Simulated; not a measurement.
# Se4Be4Tl4, r2SCAN: a self-consistent calculation at fixed positions

Program: an electronic-structure code (development build), plane waves with its own PAW datasets. The cell is a known structure type with other elements put in, then strained and with its atoms displaced. It was generated, and needn't be a real material.

## Input

Lengths are in Å, energies in eV and positions fractional. Keys for the starting density, mixing and convergence are left out.

```yaml
crystal:
  lattice:
    - [7.043946, 0.032918, -0.128486]
    - [0.020421, 4.276492, 0.007798]
    - [-0.149359, 0.014611, 8.285629]
  atoms:
    - { symbol: Se, position: [0.32323, 0.254709, 0.112613] }
    - { symbol: Se, position: [0.195514, 0.741446, 0.595071] }
    - { symbol: Se, position: [0.831034, 0.230701, 0.385202] }
    - { symbol: Se, position: [0.681888, 0.742181, 0.882864] }
    - { symbol: Be, position: [0.662273, 0.228312, 0.090617] }
    - { symbol: Be, position: [0.834713, 0.718603, 0.602904] }
    - { symbol: Be, position: [0.167279, 0.226669, 0.431685] }
    - { symbol: Be, position: [0.325493, 0.731504, 0.915576] }
    - { symbol: Tl, position: [0.480557, 0.242539, 0.680913] }
    - { symbol: Tl, position: [0.995025, 0.724676, 0.187164] }
    - { symbol: Tl, position: [0.009053, 0.247429, 0.829584] }
    - { symbol: Tl, position: [0.489218, 0.772965, 0.349925] }
kpoints:
  mp_grid: { grid: [3, 4, 2], shift: [0.5, 0.0, 0.0] }
magnetization:
  spin_polarized: false
scf:
  occupations: { method: fermi_dirac }
  lower_state_search: "off"
hamiltonian:
  pseudopotentials: { kind: paw }
  xc: r2scan
basis:
  ecutwfc: 500
```

## Result

- Free energy: -68117.6288 eV per cell, -5676.4691 eV per atom (its zero depends on the PAW datasets)
- Energy extrapolated to zero smearing: -68117.5693 eV per cell
- Valence electrons: 124
- k-points at the start of the run: 14
- Spin: not polarised

Electrons near each atom are the smooth valence density's integral over a sphere (radii in Å: Se 1.40, Be 1.31, Tl 1.40). The spheres may overlap, only waves up to 11 Å⁻¹ are summed, and the values aren't ionic charges.

| Atom | Electrons |
|---|---|
| Se 1 | 15.00 |
| Se 2 | 15.06 |
| Se 3 | 15.04 |
| Se 4 | 15.00 |
| Be 5 | 1.32 |
| Be 6 | 1.29 |
| Be 7 | 1.48 |
| Be 8 | 1.32 |
| Tl 9 | 11.31 |
| Tl 10 | 11.29 |
| Tl 11 | 11.29 |
| Tl 12 | 11.29 |

Long-wave Fourier components of the smooth valence density, as its integral over the cell times exp(-iG·r), in electrons:

| h k l | d, Å | Re | Im |
|---|---|---|---|
| 0 0 1 | 8.281 | -2.85 | -0.29 |
| 1 0 0 | 7.040 | -0.41 | -3.34 |
| 1 0 -1 | 5.463 | -0.87 | 5.45 |
| 1 0 1 | 5.270 | -0.50 | -0.53 |
| 0 1 0 | 4.276 | 0.27 | -0.16 |
| 0 0 2 | 4.141 | -8.58 | 3.64 |
| 0 1 1 | 3.806 | -5.75 | -4.36 |
| 0 1 -1 | 3.794 | 0.54 | -2.27 |
| 1 1 0 | 3.671 | -3.00 | -0.02 |
| 1 -1 0 | 3.639 | -0.74 | 2.87 |
| 1 0 -2 | 3.627 | 38.8 | -4.70 |
| 2 0 0 | 3.520 | -0.01 | 5.67 |
| 1 0 2 | 3.514 | -41.2 | -0.93 |
| 1 1 -1 | 3.375 | -33.0 | 1.80 |

This state isn't known to be the ground state.
